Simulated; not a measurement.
# HfC, B3LYP: a self-consistent calculation at fixed positions

Program: an electronic-structure code (development build), plane waves with its own PAW datasets. The cell matches entry 1539502 of the Crystallography Open Database, at 0.895 times its volume per atom.

## Input

Lengths are in Å, energies in eV and positions fractional. Keys for the starting density, mixing and convergence are left out.

```yaml
crystal:
  lattice:
    - [0.0, 2.240474, 2.240474]
    - [2.240474, 0.0, 2.240474]
    - [2.240474, 2.240474, 0.0]
  atoms:
    - { symbol: Hf, position: [0.0, 0.0, 0.0] }
    - { symbol: C, position: [0.5, 0.5, 0.5] }
kpoints:
  mp_grid: { grid: [4, 4, 4], shift: [0, 0, 0] }
magnetization:
  spin_polarized: false
scf:
  occupations: { method: fermi_dirac }
hamiltonian:
  pseudopotentials: { kind: paw }
  xc: b3lyp
basis:
  ecutwfc: 420
```

## Result

The hybrid ran on the mesh above. Its free energy and density were then corrected to a 7×7×7 mesh, by adding the change that a BLYP run showed between the two meshes.

- Free energy: -15987.1885 eV per cell, -7993.5942 eV per atom (its zero depends on the PAW datasets)
- Valence electrons: 30
- k-points at the start of the run: 8
- Spin: not polarised

Electrons near each atom are the smooth valence density's integral over a sphere (radii in Å: Hf 1.40, C 1.06). The spheres may overlap, only waves up to 11 Å⁻¹ are summed, and the values aren't ionic charges.

| Atom | Electrons |
|---|---|
| Hf 1 | 24.58 |
| C 2 | 4.13 |

Long-wave Fourier components of the smooth valence density, as its integral over the cell times exp(-iG·r), in electrons:

| h k l | d, Å | Re | Im |
|---|---|---|---|
| 0 0 1 | 2.587 | 13.6 | 0.00 |
| 0 1 0 | 2.587 | 13.6 | 0.00 |
| 1 0 0 | 2.587 | 13.6 | 0.00 |
| 1 1 1 | 2.587 | 13.6 | 0.00 |
| 0 1 1 | 2.240 | 15.4 | 0.00 |
| 1 0 1 | 2.240 | 15.4 | 0.00 |
| 1 1 0 | 2.240 | 15.4 | 0.00 |
| 1 2 1 | 1.584 | 9.22 | 0.00 |
| 2 1 1 | 1.584 | 9.22 | 0.00 |
| 0 1 -1 | 1.584 | 9.22 | 0.00 |
| 1 0 -1 | 1.584 | 9.22 | 0.00 |
| 1 1 2 | 1.584 | 9.22 | 0.00 |
| 1 -1 0 | 1.584 | 9.22 | 0.00 |
| 0 1 2 | 1.351 | 6.00 | 0.00 |

This state isn't known to be the ground state.
